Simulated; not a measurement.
# PrSi2Os2, PBE +U: a self-consistent calculation at fixed positions

Program: an electronic-structure code (development build), plane waves with its own PAW datasets. The cell is strained, with displaced atoms. It was generated, and needn't be a real material.

## Input

Lengths are in Å, energies in eV and positions fractional. Keys for the starting density, mixing and convergence are left out.

```yaml
crystal:
  lattice:
    - [-0.008267, 4.235334, 0.077026]
    - [4.221273, -0.008267, 0.008756]
    - [2.096102, 2.022042, -4.971284]
  atoms:
    - { symbol: Pr, position: [0.005951, 0.999101, 0.005129], spin: 2.0 }
    - { symbol: Si, position: [0.354006, 0.371928, 0.261645] }
    - { symbol: Si, position: [0.640909, 0.633261, 0.732246] }
    - { symbol: Os, position: [0.761422, 0.243406, 0.502105], spin: 2.0 }
    - { symbol: Os, position: [0.253643, 0.74309, 0.500495], spin: 2.0 }
kpoints:
  mp_grid: { grid: [5, 5, 4], shift: [0.5, 0.5, 0.5] }
magnetization:
  spin_polarized: true
scf:
  occupations: { method: fermi_dirac }
hamiltonian:
  pseudopotentials: { kind: paw }
  xc: pbe
  hubbard:
    sites:
      - { species: Os, l: d, u_eff: 3.6 }
      - { species: Pr, l: f, u_eff: 7.13 }
    projectors: all-electron-ortho-atomic
basis:
  ecutwfc: 420
```

## Result

- Free energy: -30970.8032 eV per cell, -6194.1606 eV per atom (its zero depends on the PAW datasets)
- Energy extrapolated to zero smearing: -30970.7648 eV per cell
- Valence electrons: 53
- k-points at the start of the run: 50
- Spin: collinear
- Total spin moment of the cell: about 2.0 μB

Electrons near each atom are the smooth valence density's integral over a sphere (radii in Å: Pr 1.40, Si 1.40, Os 1.40). The spheres may overlap, only waves up to 11 Å⁻¹ are summed, and the values aren't ionic charges. The spin moments are the program's own, from other spheres that don't overlap.

| Atom | Electrons | Spin moment, μB |
|---|---|---|
| Pr 1 | 10.34 | 2.00 |
| Si 2 | 3.90 | 0.00 |
| Si 3 | 3.95 | 0.00 |
| Os 4 | 15.13 | -0.02 |
| Os 5 | 15.13 | -0.02 |

Long-wave Fourier components of the smooth valence density, as the integral over the cell of the density times exp(-iG·r), in electrons:

| h k l | d, Å | Re | Im |
|---|---|---|---|
| 0 0 1 | 5.012 | -17.3 | -0.09 |
| 1 0 0 | 3.952 | 5.85 | -0.35 |
| 0 1 0 | 3.896 | 4.98 | 0.08 |
| 0 1 1 | 3.884 | 5.20 | -0.20 |
| 1 0 1 | 3.850 | 4.12 | -0.58 |
| 1 -1 0 | 2.995 | -10.6 | 1.51 |
| 1 1 1 | 2.983 | -10.6 | -0.07 |
| 1 0 -1 | 2.670 | 5.54 | -0.01 |
| 0 1 -1 | 2.625 | 5.50 | 0.12 |
| 0 1 2 | 2.614 | 5.34 | -0.24 |
| 1 -1 -1 | 2.597 | 19.5 | -1.33 |
| 1 1 0 | 2.596 | 19.6 | -0.22 |
| 1 0 2 | 2.577 | 5.79 | -0.41 |
| 1 -1 1 | 2.546 | 19.1 | -1.80 |

This state isn't known to be the ground state. An open f shell has many self-consistent states, and a run often ends in a higher one.
